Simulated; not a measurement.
# Ba2Si2Zn2, a composed functional: a self-consistent calculation at fixed positions

Program: an electronic-structure code (development build), plane waves with its own PAW datasets. The cell is strained, with displaced atoms. It was generated, and needn't be a real material.

## Input

Lengths are in Å, energies in eV and positions fractional. Keys for the starting density, mixing and convergence are left out.

```yaml
crystal:
  lattice:
    - [2.176086, 3.77048, 0.001096]
    - [-2.181084, 3.773365, -0.002032]
    - [0.006906, -0.001193, 9.623999]
  atoms:
    - { symbol: Ba, position: [0.917243, 0.001758, 0.013485] }
    - { symbol: Ba, position: [0.015168, 0.948218, 0.508669] }
    - { symbol: Si, position: [0.375216, 0.296721, 0.267544] }
    - { symbol: Si, position: [0.589885, 0.749535, 0.777357] }
    - { symbol: Zn, position: [0.301256, 0.357745, 0.754147] }
    - { symbol: Zn, position: [0.72755, 0.652223, 0.204087] }
kpoints:
  mp_grid: { grid: [3, 3, 1], shift: [0, 0, 0] }
magnetization:
  spin_polarized: false
scf:
  occupations: { method: gaussian, width: 0.0334 }
hamiltonian:
  pseudopotentials: { kind: paw }
  xc: { exchange: pbe, correlation: pbe, exx: { coeff: 0.066 } }
basis:
  ecutwfc: 420
```

## Result

The hybrid ran on the mesh above. Its free energy and density were then corrected to a 5×5×2 mesh, by adding the change that a PBE run showed between the two meshes.

- Free energy: -19812.2445 eV per cell, -3302.0408 eV per atom (its zero depends on the PAW datasets)
- Valence electrons: 52
- k-points at the start of the run: 5
- Spin: not polarised

Electrons near each atom are the smooth valence density's integral over a sphere (radii in Å: Ba 1.40, Si 1.40, Zn 1.40). The spheres may overlap, only waves up to 11 Å⁻¹ are summed, and the values aren't ionic charges.

| Atom | Electrons |
|---|---|
| Ba 1 | 7.46 |
| Ba 2 | 7.37 |
| Si 3 | 3.21 |
| Si 4 | 3.26 |
| Zn 5 | 11.38 |
| Zn 6 | 11.37 |

Long-wave Fourier components of the smooth valence density, as the integral over the cell of the density times exp(-iG·r), in electrons:

| h k l | d, Å | Re | Im |
|---|---|---|---|
| 0 0 1 | 9.624 | 3.82 | 0.17 |
| 0 0 2 | 4.812 | -11.4 | -5.41 |
| 0 1 0 | 3.775 | -2.34 | 1.94 |
| 1 1 0 | 3.772 | -4.88 | 5.04 |
| 1 0 0 | 3.771 | 1.84 | 2.03 |
| 0 1 -1 | 3.516 | -12.3 | 1.32 |
| 0 1 1 | 3.513 | 9.64 | 0.66 |
| 1 0 1 | 3.512 | 14.4 | 3.31 |
| 1 1 -1 | 3.512 | 8.19 | -2.15 |
| 1 1 1 | 3.511 | -13.2 | 0.35 |
| 1 0 -1 | 3.510 | -16.6 | 7.25 |
| 0 0 3 | 3.208 | -7.61 | -3.33 |
| 0 1 -2 | 2.972 | 12.0 | 0.41 |
| 1 0 2 | 2.970 | 16.6 | 1.68 |

This state isn't known to be the ground state.
